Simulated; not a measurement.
# WGe2As4Nb5Pd4, a composed functional: a self-consistent calculation at fixed positions

Program: an electronic-structure code (development build), plane waves with its own PAW datasets. The cell is a stack of two films. It was generated, and needn't be a real material.

## Input

Lengths are in Å, energies in eV and positions fractional. Keys for the starting density, mixing and convergence are left out.

```yaml
crystal:
  lattice:
    - [3.504437, -0.002017, -0.010224]
    - [1.748224, 6.896588, -0.021265]
    - [-0.031312, -0.024986, 10.691298]
  atoms:
    - { symbol: W, position: [0.433905, 0.906834, 0.072749] }
    - { symbol: Ge, position: [0.807778, 0.224944, 0.091159] }
    - { symbol: Ge, position: [0.178262, 0.549644, 0.087101] }
    - { symbol: As, position: [0.945845, 0.610294, 0.759673] }
    - { symbol: As, position: [0.998338, 0.495895, 0.397726] }
    - { symbol: As, position: [0.791427, 0.999371, 0.282414] }
    - { symbol: As, position: [0.650674, 0.124239, 0.674428] }
    - { symbol: Nb, position: [0.401902, 0.742403, 0.298768] }
    - { symbol: Nb, position: [0.17356, 0.134062, 0.478538] }
    - { symbol: Nb, position: [0.290745, 0.886622, 0.774745] }
    - { symbol: Nb, position: [0.486236, 0.511645, 0.583834] }
    - { symbol: Pd, position: [0.703982, 0.10647, 0.915316] }
    - { symbol: Pd, position: [0.030128, 0.320496, 0.755987] }
    - { symbol: Pd, position: [0.460914, 0.564131, 0.892344] }
    - { symbol: Pd, position: [0.576155, 0.332467, 0.312206] }
    - { symbol: Nb, position: [0.83631, 0.835087, 0.528366] }
kpoints:
  mp_grid: { grid: [5, 3, 2], shift: [0.5, 0.5, 0.5] }
magnetization:
  spin_polarized: false
scf:
  occupations: { method: fermi_dirac, width: 0.1122 }
  lower_state_search: "off"
hamiltonian:
  pseudopotentials: { kind: paw }
  xc: { exchange: r2scan, correlation: pbesol }
basis:
  ecutwfc: 500
```

## Result

- Free energy: -89334.4494 eV per cell, -5583.4031 eV per atom (its zero depends on the PAW datasets)
- Energy extrapolated to zero smearing: -89334.2609 eV per cell
- Valence electrons: 239
- k-points at the start of the run: 15
- Spin: not polarised

Electrons near each atom are the smooth valence density's integral over a sphere (radii in Å: W 1.40, Ge 1.40, As 1.40, Nb 1.40, Pd 1.40). The spheres may overlap, only waves up to 11 Å⁻¹ are summed, and the values aren't ionic charges.

| Atom | Electrons |
|---|---|
| W 1 | 12.27 |
| Ge 2 | 13.41 |
| Ge 3 | 12.96 |
| As 4 | 15.64 |
| As 5 | 14.99 |
| As 6 | 14.71 |
| As 7 | 14.90 |
| Nb 8 | 11.59 |
| Nb 9 | 11.44 |
| Nb 10 | 11.50 |
| Nb 11 | 11.45 |
| Pd 12 | 17.82 |
| Pd 13 | 18.19 |
| Pd 14 | 17.87 |
| Pd 15 | 17.97 |
| Nb 16 | 11.54 |

Long-wave Fourier components of the smooth valence density, as its integral over the cell times exp(-iG·r), in electrons:

| h k l | d, Å | Re | Im |
|---|---|---|---|
| 0 0 1 | 10.691 | 0.44 | 12.3 |
| 0 1 0 | 6.897 | -8.19 | -15.2 |
| 0 1 -1 | 5.808 | 2.78 | 6.00 |
| 0 1 1 | 5.784 | 4.12 | -4.46 |
| 0 0 2 | 5.346 | -20.3 | 17.9 |
| 0 1 -2 | 4.235 | 4.14 | 16.2 |
| 0 1 2 | 4.216 | 3.66 | -8.03 |
| 0 0 3 | 3.564 | 11.6 | -19.7 |
| 0 2 0 | 3.449 | 19.4 | -18.3 |
| 1 0 0 | 3.397 | -5.05 | 19.7 |
| 1 1 0 | 3.396 | 17.5 | 18.7 |
| 0 2 -1 | 3.287 | -18.6 | -16.3 |
| 0 2 1 | 3.278 | 24.1 | -14.4 |
| 1 1 -1 | 3.243 | 9.55 | 13.1 |

This state isn't known to be the ground state.
